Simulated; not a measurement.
# F2H2Li2, r2SCAN: a self-consistent calculation at fixed positions

Program: an electronic-structure code (development build), plane waves with its own PAW datasets. The cell is a known structure type with other elements put in, then strained and with its atoms displaced. It was generated, and needn't be a real material.

## Input

Lengths are in Å, energies in eV and positions fractional. Keys for the starting density, mixing and convergence are left out.

```yaml
crystal:
  lattice:
    - [3.597085, 0.011899, -0.093081]
    - [0.011899, 3.751592, 0.060836]
    - [-0.113765, 0.074355, 4.407299]
  atoms:
    - { symbol: F, position: [0.996027, 0.499759, 0.189182] }
    - { symbol: F, position: [0.492704, 0.998549, 0.822502] }
    - { symbol: H, position: [0.004187, 0.502039, 0.411355] }
    - { symbol: H, position: [0.498138, 0.001808, 0.588257] }
    - { symbol: Li, position: [0.999504, 0.998971, 0.992593] }
    - { symbol: Li, position: [0.48664, 0.495756, 0.995212] }
kpoints:
  mp_grid: { grid: [5, 5, 4], shift: [0.0, 0.5, 0.5] }
magnetization:
  spin_polarized: false
scf:
  occupations: { method: fermi_dirac }
  lower_state_search: "off"
hamiltonian:
  pseudopotentials: { kind: paw }
  xc: r2scan
basis:
  ecutwfc: 500
```

## Result

- Free energy: -2061.2715 eV per cell, -343.5452 eV per atom (its zero depends on the PAW datasets)
- Energy extrapolated to zero smearing: -2061.2556 eV per cell
- Valence electrons: 22
- k-points at the start of the run: 50
- Spin: not polarised

Electrons near each atom are the smooth valence density's integral over a sphere (radii in Å: F 0.96, H 0.66, Li 1.40). The spheres may overlap, only waves up to 11 Å⁻¹ are summed, and the values aren't ionic charges.

| Atom | Electrons |
|---|---|
| F 1 | 6.87 |
| F 2 | 6.85 |
| H 3 | 0.98 |
| H 4 | 0.84 |
| Li 5 | 3.24 |
| Li 6 | 3.20 |

Long-wave Fourier components of the smooth valence density, as its integral over the cell times exp(-iG·r), in electrons:

| h k l | d, Å | Re | Im |
|---|---|---|---|
| 0 0 1 | 4.401 | 8.01 | -0.01 |
| 0 1 0 | 3.750 | 0.03 | 0.02 |
| 1 0 0 | 3.593 | -0.02 | -0.29 |
| 0 1 1 | 2.902 | 0.30 | 10.2 |
| 1 0 -1 | 2.857 | -0.67 | 9.85 |
| 0 1 -1 | 2.808 | 0.38 | -10.0 |
| 1 0 1 | 2.715 | 0.01 | -9.93 |
| 1 1 0 | 2.605 | -7.47 | -0.18 |
| 1 -1 0 | 2.584 | -7.41 | -0.21 |
| 1 -1 -1 | 2.290 | 0.04 | -0.29 |
| 1 1 -1 | 2.256 | -0.01 | -0.24 |
| 1 1 1 | 2.228 | 0.22 | 0.29 |
| 0 0 2 | 2.200 | -2.36 | 0.68 |
| 1 -1 1 | 2.172 | 0.19 | 0.24 |

This state isn't known to be the ground state.
